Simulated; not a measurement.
# Ru4B6, a composed functional: a self-consistent calculation at fixed positions

Program: an electronic-structure code (development build), plane waves with its own PAW datasets. The cell matches entry 1510952 of the Crystallography Open Database, at 1.000 times its volume per atom.

## Input

Lengths are in Å, energies in eV and positions fractional. Keys for the starting density, mixing and convergence are left out.

```yaml
crystal:
  lattice:
    - [2.90507571, 0.0, 0.0]
    - [-1.45253785, 2.51586896, 0.0]
    - [0.0, 0.0, 12.81239285]
  atoms:
    - { symbol: Ru, position: [0.3333, 0.6667, 0.13985] }
    - { symbol: Ru, position: [0.6666, 0.3333, 0.63985] }
    - { symbol: Ru, position: [0.3333, 0.6667, 0.36015] }
    - { symbol: Ru, position: [0.6667, 0.3334, 0.86015] }
    - { symbol: B, position: [0.3333, 0.6667, 0.9722] }
    - { symbol: B, position: [0.6666, 0.3333, 0.4722] }
    - { symbol: B, position: [0.3333, 0.6667, 0.5278] }
    - { symbol: B, position: [0.6667, 0.3334, 0.0278] }
    - { symbol: B, position: [0.3333, 0.6667, 0.75] }
    - { symbol: B, position: [0.6666, 0.3333, 0.25] }
kpoints:
  mp_grid: { grid: [7, 7, 2], shift: [0.0, 0.0, 0.5] }
magnetization:
  spin_polarized: false
scf:
  occupations: { method: methfessel_paxton, width: 0.0371 }
  lower_state_search: "off"
hamiltonian:
  pseudopotentials: { kind: paw }
  xc: { exchange: { b88: 0.12, rpbe: 0.88 }, correlation: pbe }
basis:
  ecutwfc: 420
```

## Result

- Free energy: -24493.0849 eV per cell, -2449.3085 eV per atom (its zero depends on the PAW datasets)
- Energy extrapolated to zero smearing: -24493.0845 eV per cell
- Valence electrons: 82
- k-points at the start of the run: 49
- Spin: not polarised

Electrons near each atom are the smooth valence density's integral over a sphere (radii in Å: Ru 1.40, B 1.15). The spheres may overlap, only waves up to 11 Å⁻¹ are summed, and the values aren't ionic charges.

| Atom | Electrons |
|---|---|
| Ru 1 | 15.73 |
| Ru 2 | 15.73 |
| Ru 3 | 15.73 |
| Ru 4 | 15.73 |
| B 5 | 3.40 |
| B 6 | 3.40 |
| B 7 | 3.40 |
| B 8 | 3.40 |
| B 9 | 3.14 |
| B 10 | 3.14 |

Long-wave Fourier components of the smooth valence density, as its integral over the cell times exp(-iG·r), in electrons:

| h k l | d, Å | Re | Im |
|---|---|---|---|
| 0 0 2 | 6.406 | -6.08 | 0.00 |
| 0 0 4 | 3.203 | -30.3 | 0.00 |
| 1 0 0 | 2.516 | -19.0 | 0.00 |
| 1 -1 0 | 2.516 | -19.0 | -0.01 |
| 0 1 0 | 2.516 | -19.0 | 0.00 |
| 1 0 1 | 2.469 | -18.6 | 0.00 |
| 1 0 -1 | 2.469 | 18.6 | 0.00 |
| 1 -1 1 | 2.469 | 18.6 | 0.01 |
| 1 -1 -1 | 2.469 | -18.6 | -0.01 |
| 0 1 1 | 2.469 | 18.6 | 0.00 |
| 0 1 -1 | 2.469 | -18.6 | 0.01 |
| 1 0 2 | 2.342 | 1.89 | 0.00 |
| 1 0 -2 | 2.342 | 1.90 | 0.00 |
| 1 -1 2 | 2.342 | 1.89 | 0.00 |

This state isn't known to be the ground state.
